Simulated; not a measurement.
# PbNiF6YGa4Ti2, r2SCAN: a self-consistent calculation at fixed positions

Program: an electronic-structure code (development build), plane waves with its own PAW datasets. The cell is a stack of two films. It was generated, and needn't be a real material.

## Input

Lengths are in Å, energies in eV and positions fractional. Keys for the starting density, mixing and convergence are left out.

```yaml
crystal:
  lattice:
    - [5.617769, -0.096352, -0.062154]
    - [-2.557013, -4.636708, -0.142681]
    - [-0.112429, 0.366899, 10.1294]
  atoms:
    - { symbol: Pb, position: [0.451625, 0.676826, 0.139869] }
    - { symbol: Ni, position: [0.858148, 0.374414, 0.340947] }
    - { symbol: F, position: [0.828675, 0.772233, 0.028439] }
    - { symbol: F, position: [0.646091, 0.587611, 0.324463] }
    - { symbol: F, position: [0.71413, 0.153937, 0.193351] }
    - { symbol: F, position: [0.137017, 0.69294, 0.237933] }
    - { symbol: F, position: [0.051914, 0.192273, 0.400727] }
    - { symbol: F, position: [0.256115, 0.250001, 0.078848] }
    - { symbol: "Y", position: [0.000109, 0.637233, 0.582607] }
    - { symbol: Ga, position: [0.940575, 0.617354, 0.867023] }
    - { symbol: Ga, position: [0.664809, 0.925072, 0.570092] }
    - { symbol: Ga, position: [0.505256, 0.136393, 0.764064] }
    - { symbol: Ga, position: [0.271855, 0.340128, 0.582868] }
    - { symbol: Ti, position: [0.975163, 0.126681, 0.821127] }
    - { symbol: Ti, position: [0.464301, 0.632717, 0.834882] }
kpoints:
  mp_grid: { grid: [4, 4, 2], shift: [0.0, 0.5, 0.5] }
magnetization:
  spin_polarized: false
scf:
  occupations: { method: fermi_dirac }
  lower_state_search: "off"
hamiltonian:
  pseudopotentials: { kind: paw }
  xc: r2scan
basis:
  ecutwfc: 500
```

## Result

- Free energy: -46652.4422 eV per cell, -3110.1628 eV per atom (its zero depends on the PAW datasets)
- Energy extrapolated to zero smearing: -46652.2790 eV per cell
- Valence electrons: 161
- k-points at the start of the run: 16
- Spin: not polarised

Electrons near each atom are the smooth valence density's integral over a sphere (radii in Å: Pb 1.40, Ni 1.38, F 0.96, Y 1.40, Ga 1.40, Ti 1.40). The spheres may overlap, only waves up to 11 Å⁻¹ are summed, and the values aren't ionic charges.

| Atom | Electrons |
|---|---|
| Pb 1 | 12.06 |
| Ni 2 | 18.12 |
| F 3 | 6.71 |
| F 4 | 6.69 |
| F 5 | 6.77 |
| F 6 | 6.73 |
| F 7 | 6.71 |
| F 8 | 6.71 |
| Y 9 | 8.91 |
| Ga 10 | 12.16 |
| Ga 11 | 11.91 |
| Ga 12 | 12.16 |
| Ga 13 | 11.99 |
| Ti 14 | 10.69 |
| Ti 15 | 10.72 |

Long-wave Fourier components of the smooth valence density, as its integral over the cell times exp(-iG·r), in electrons:

| h k l | d, Å | Re | Im |
|---|---|---|---|
| 0 0 1 | 10.107 | -4.74 | 5.46 |
| 0 0 2 | 5.054 | -18.8 | 6.17 |
| 1 0 0 | 4.960 | 7.67 | 15.2 |
| 0 1 0 | 4.671 | -18.2 | -3.11 |
| 1 -1 0 | 4.664 | -1.71 | 16.6 |
| 1 0 -1 | 4.551 | -15.8 | 1.78 |
| 0 1 -1 | 4.362 | 2.47 | 2.33 |
| 1 0 1 | 4.361 | 1.70 | -10.8 |
| 1 -1 1 | 4.270 | 12.8 | 5.28 |
| 1 -1 -1 | 4.201 | 5.48 | -17.6 |
| 0 1 1 | 4.128 | -0.31 | 31.8 |
| 1 0 -2 | 3.640 | 28.0 | -30.8 |
| 0 1 -2 | 3.561 | -5.68 | 23.2 |
| 1 -1 2 | 3.465 | 38.5 | -4.63 |

This state isn't known to be the ground state.
